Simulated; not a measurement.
# TiSbNi, PBE: a self-consistent calculation at fixed positions

Program: an electronic-structure code (development build), plane waves with its own PAW datasets. The cell matches entry 1538125 of the Crystallography Open Database, at 0.987 times its volume per atom.

## Input

Lengths are in Å, energies in eV and positions fractional. Keys for the starting density, mixing and convergence are left out.

```yaml
crystal:
  lattice:
    - [0.0, 2.922843, 2.922843]
    - [2.922843, 0.0, 2.922843]
    - [2.922843, 2.922843, 0.0]
  atoms:
    - { symbol: Ti, position: [0.25, 0.25, 0.25] }
    - { symbol: Sb, position: [0.5, 0.5, 0.5] }
    - { symbol: Ni, position: [0.0, 0.0, 0.0] }
kpoints:
  mp_grid: { grid: [5, 5, 5], shift: [0.0, 0.0, 0.0] }
magnetization:
  spin_polarized: false
scf:
  occupations: { method: fermi_dirac }
  lower_state_search: "off"
hamiltonian:
  pseudopotentials: { kind: paw }
  xc: pbe
basis:
  ecutwfc: 420
```

## Result

- Free energy: -14823.4938 eV per cell, -4941.1646 eV per atom (its zero depends on the PAW datasets)
- Energy extrapolated to zero smearing: -14823.4655 eV per cell
- Valence electrons: 45
- k-points at the start of the run: 10
- Spin: not polarised

Electrons near each atom are the smooth valence density's integral over a sphere (radii in Å: Ti 1.40, Sb 1.40, Ni 1.38). The spheres may overlap, only waves up to 11 Å⁻¹ are summed, and the values aren't ionic charges.

| Atom | Electrons |
|---|---|
| Ti 1 | 11.55 |
| Sb 2 | 13.56 |
| Ni 3 | 17.74 |

Long-wave Fourier components of the smooth valence density, as its integral over the cell times exp(-iG·r), in electrons:

| h k l | d, Å | Re | Im |
|---|---|---|---|
| 0 0 1 | 3.375 | 4.61 | -7.97 |
| 0 1 0 | 3.375 | 4.61 | -7.97 |
| 1 0 0 | 3.375 | 4.61 | -7.97 |
| 1 1 1 | 3.375 | 4.61 | 7.97 |
| 0 1 1 | 2.923 | 15.0 | 0.00 |
| 1 0 1 | 2.923 | 15.0 | 0.00 |
| 1 1 0 | 2.923 | 15.0 | 0.00 |
| 0 1 -1 | 2.067 | 21.9 | 0.00 |
| 1 0 -1 | 2.067 | 21.9 | 0.00 |
| 1 1 2 | 2.067 | 21.9 | 0.00 |
| 1 2 1 | 2.067 | 21.9 | 0.00 |
| 1 -1 0 | 2.067 | 21.9 | 0.00 |
| 2 1 1 | 2.067 | 21.9 | 0.00 |
| 0 1 2 | 1.762 | 4.39 | 3.98 |

This state isn't known to be the ground state.
